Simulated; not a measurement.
# DyCl2, PBE +U: a self-consistent calculation at fixed positions

Program: an electronic-structure code (development build), plane waves with its own PAW datasets. The cell is a known structure type with other elements put in, at an estimated volume. It was generated, and needn't be a real material.

## Input

Lengths are in Å, energies in eV and positions fractional. Keys for the starting density, mixing and convergence are left out.

```yaml
crystal:
  lattice:
    - [0.0, 3.31504648, 3.31504648]
    - [3.31504648, 0.0, 3.31504648]
    - [3.31504648, 3.31504648, 0.0]
  atoms:
    - { symbol: Dy, position: [0.0, 0.0, 0.0], spin: 4.0 }
    - { symbol: Cl, position: [0.25, 0.25, 0.25] }
    - { symbol: Cl, position: [0.75, 0.75, 0.75] }
kpoints:
  mp_grid: { grid: [5, 5, 5], shift: [0.0, 0.0, 0.0] }
magnetization:
  spin_polarized: true
scf:
  occupations: { method: fermi_dirac, width: 0.0757 }
hamiltonian:
  pseudopotentials: { kind: paw }
  xc: pbe
  hubbard:
    projectors: all-electron-ortho-atomic
    sites: [{ species: Dy, l: f, u_eff: 6.31 }]
basis:
  ecutwfc: 420
```

## Result

- Free energy: -12770.4935 eV per cell, -4256.8312 eV per atom (its zero depends on the PAW datasets)
- Energy extrapolated to zero smearing: -12770.4935 eV per cell
- Valence electrons: 34
- k-points at the start of the run: 63 (the crystal's symmetry wasn't imposed)
- Spin: collinear
- Total spin moment of the cell: about 4.0 μB

Electrons near each atom are the smooth valence density's integral over a sphere (radii in Å: Dy 1.40, Cl 1.28). The spheres may overlap, only waves up to 11 Å⁻¹ are summed, and the values aren't ionic charges. The spin moments are the program's own, from other spheres that don't overlap.

| Atom | Electrons | Spin moment, μB |
|---|---|---|
| Dy 1 | 17.94 | 3.98 |
| Cl 2 | 6.31 | -0.01 |
| Cl 3 | 6.31 | -0.01 |

Eigenvalues of the Hubbard occupation matrices (spin up; spin down):

- Dy 1 4f: 1.00 1.00 1.00 1.00 1.00 1.00 1.00; 0.00 0.00 0.00 0.00 0.99 0.99 0.99

Long-wave Fourier components of the smooth valence density, as the integral over the cell of the density times exp(-iG·r), in electrons:

| h k l | d, Å | Re | Im |
|---|---|---|---|
| 0 1 0 | 3.828 | 14.8 | 0.00 |
| 1 0 0 | 3.828 | 14.8 | 0.00 |
| 0 0 1 | 3.828 | 14.8 | 0.00 |
| 1 1 1 | 3.828 | 14.8 | 0.00 |
| 0 1 1 | 3.315 | 5.57 | 0.00 |
| 1 0 1 | 3.315 | 5.57 | 0.00 |
| 1 1 0 | 3.315 | 5.57 | 0.00 |
| 1 -1 0 | 2.344 | 15.0 | 0.00 |
| 0 1 -1 | 2.344 | 15.0 | 0.00 |
| 1 0 -1 | 2.344 | 15.0 | 0.00 |
| 1 2 1 | 2.344 | 15.0 | 0.00 |
| 2 1 1 | 2.344 | 15.0 | 0.00 |
| 1 1 2 | 2.344 | 15.0 | 0.00 |
| 0 1 2 | 1.999 | 8.82 | 0.00 |

This state isn't known to be the ground state. An open f shell has many self-consistent states, and a run often ends in a higher one.
